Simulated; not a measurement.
# Cu4O8K4, PBE +U: a self-consistent calculation at fixed positions

Program: an electronic-structure code (development build), plane waves with its own PAW datasets. The cell is a known structure type with other elements put in, at an estimated volume. It was generated, and needn't be a real material.

## Input

Lengths are in Å, energies in eV and positions fractional. Keys for the starting density, mixing and convergence are left out.

```yaml
crystal:
  lattice:
    - [4.64531271, 0.0, -5.27699775]
    - [2.32265585, -5.84065469, 0.0]
    - [4.64531271, 0.0, 5.27699775]
  atoms:
    - { symbol: Cu, position: [0.375, 0.0, 0.625] }
    - { symbol: Cu, position: [0.875, 0.0, 0.125] }
    - { symbol: Cu, position: [0.125, 0.0, 0.875] }
    - { symbol: Cu, position: [0.625, 0.0, 0.375] }
    - { symbol: O, position: [0.052, 0.792, 0.052] }
    - { symbol: O, position: [0.552, 0.792, 0.552] }
    - { symbol: O, position: [0.198, 0.208, 0.698] }
    - { symbol: O, position: [0.698, 0.208, 0.198] }
    - { symbol: O, position: [0.448, 0.208, 0.448] }
    - { symbol: O, position: [0.948, 0.208, 0.948] }
    - { symbol: O, position: [0.302, 0.792, 0.802] }
    - { symbol: O, position: [0.802, 0.792, 0.302] }
    - { symbol: K, position: [0.029, 0.384, 0.279] }
    - { symbol: K, position: [0.529, 0.384, 0.779] }
    - { symbol: K, position: [0.471, 0.616, 0.221] }
    - { symbol: K, position: [0.971, 0.616, 0.721] }
kpoints:
  mp_grid: { grid: [3, 3, 3], shift: [0.5, 0.5, 0.5] }
magnetization:
  spin_polarized: true
scf:
  occupations: { method: fermi_dirac }
hamiltonian:
  pseudopotentials: { kind: paw }
  xc: pbe
  hubbard:
    projectors: all-electron-ortho-atomic
    sites: [{ species: Cu, l: d, u_eff: 4.52 }]
basis:
  ecutwfc: 420
```

## Result

- Free energy: -37182.5392 eV per cell, -2323.9087 eV per atom (its zero depends on the PAW datasets)
- Energy extrapolated to zero smearing: -37182.5383 eV per cell
- Valence electrons: 160
- k-points at the start of the run: 10
- Spin: collinear, with every site's spin moment under 0.01 μB

Electrons near each atom are the smooth valence density's integral over a sphere (radii in Å: Cu 1.40, O 0.95, K 1.40). The spheres may overlap, only waves up to 11 Å⁻¹ are summed, and the values aren't ionic charges.

| Atom | Electrons |
|---|---|
| Cu 1 | 20.29 |
| Cu 2 | 20.29 |
| Cu 3 | 20.29 |
| Cu 4 | 20.29 |
| O 5 | 5.66 |
| O 6 | 5.66 |
| O 7 | 5.66 |
| O 8 | 5.66 |
| O 9 | 5.66 |
| O 10 | 5.66 |
| O 11 | 5.66 |
| O 12 | 5.66 |
| K 13 | 7.86 |
| K 14 | 7.86 |
| K 15 | 7.86 |
| K 16 | 7.86 |

Long-wave Fourier components of the smooth valence density, as its integral over the cell times exp(-iG·r), in electrons:

| h k l | d, Å | Re | Im |
|---|---|---|---|
| 0 1 0 | 5.841 | 59.2 | 0.00 |
| 1 0 1 | 4.316 | 89.8 | 0.00 |
| 1 1 1 | 4.316 | 89.8 | 0.00 |
| 1 1 -1 | 3.916 | 16.5 | 0.00 |
| 1 -1 -1 | 3.916 | -16.5 | 0.00 |
| 0 0 2 | 3.341 | -20.8 | 0.00 |
| 2 0 0 | 3.341 | 20.8 | 0.00 |
| 0 1 2 | 3.341 | 20.8 | 0.00 |
| 2 1 0 | 3.341 | -20.8 | 0.00 |
| 1 -1 1 | 2.984 | 61.5 | 0.00 |
| 1 2 1 | 2.984 | 61.5 | 0.00 |
| 0 2 0 | 2.920 | 28.2 | 0.00 |
| 2 0 -2 | 2.639 | -39.0 | 0.00 |
| 0 1 -2 | 2.598 | 8.12 | 0.00 |

This state isn't known to be the ground state.
